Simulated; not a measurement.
# VF3, r2SCAN: a self-consistent calculation at fixed positions

Program: an electronic-structure code (development build), plane waves with its own PAW datasets. The cell is a known structure type with other elements put in, at an estimated volume. It was generated, and needn't be a real material.

## Input

Lengths are in Å, energies in eV and positions fractional. Keys for the starting density, mixing and convergence are left out.

```yaml
crystal:
  lattice:
    - [3.79483662, 0.0, 0.0]
    - [0.0, 3.79483662, 0.0]
    - [0.0, 0.0, 3.79483662]
  atoms:
    - { symbol: V, position: [0.0, 0.0, 0.0], spin: 2.0 }
    - { symbol: F, position: [0.5, 0.0, 0.0] }
    - { symbol: F, position: [0.0, 0.5, 0.0] }
    - { symbol: F, position: [0.0, 0.0, 0.5] }
kpoints:
  mp_grid: { grid: [5, 5, 5], shift: [0.0, 0.0, 0.0] }
magnetization:
  spin_polarized: true
scf:
  occupations: { method: fermi_dirac, width: 0.0107 }
hamiltonian:
  pseudopotentials: { kind: paw }
  xc: r2scan
basis:
  ecutwfc: 500
```

## Result

- Free energy: -5350.5595 eV per cell, -1337.6399 eV per atom (its zero depends on the PAW datasets)
- Energy extrapolated to zero smearing: -5350.5566 eV per cell
- Valence electrons: 34
- k-points at the start of the run: 10
- Spin: collinear
- Total spin moment of the cell: about 2.0 μB

Electrons near each atom are the smooth valence density's integral over a sphere (radii in Å: V 1.40, F 0.96). The spheres may overlap, only waves up to 11 Å⁻¹ are summed, and the values aren't ionic charges. The spin moments are the program's own, from other spheres that don't overlap.

| Atom | Electrons | Spin moment, μB |
|---|---|---|
| V 1 | 13.24 | 1.52 |
| F 2 | 6.81 | 0.01 |
| F 3 | 6.81 | 0.01 |
| F 4 | 6.81 | 0.01 |

Long-wave Fourier components of the smooth valence density, as the integral over the cell of the density times exp(-iG·r), in electrons:

| h k l | d, Å | Re | Im |
|---|---|---|---|
| 0 0 1 | 3.795 | 15.4 | 0.00 |
| 0 1 0 | 3.795 | 15.4 | 0.00 |
| 1 0 0 | 3.795 | 15.4 | 0.00 |
| 0 1 1 | 2.683 | 2.40 | 0.00 |
| 0 1 -1 | 2.683 | 2.40 | 0.00 |
| 1 0 1 | 2.683 | 2.40 | 0.00 |
| 1 0 -1 | 2.683 | 2.40 | 0.00 |
| 1 1 0 | 2.683 | 2.40 | 0.00 |
| 1 -1 0 | 2.683 | 2.40 | 0.00 |
| 1 1 1 | 2.191 | -6.82 | 0.00 |
| 1 1 -1 | 2.191 | -6.82 | 0.00 |
| 1 -1 1 | 2.191 | -6.82 | 0.00 |
| 1 -1 -1 | 2.191 | -6.82 | 0.00 |
| 0 0 2 | 1.897 | 16.8 | 0.00 |

A later search on this cell and these settings reached a state 6.0 meV per atom lower, so the state above isn't the ground state.
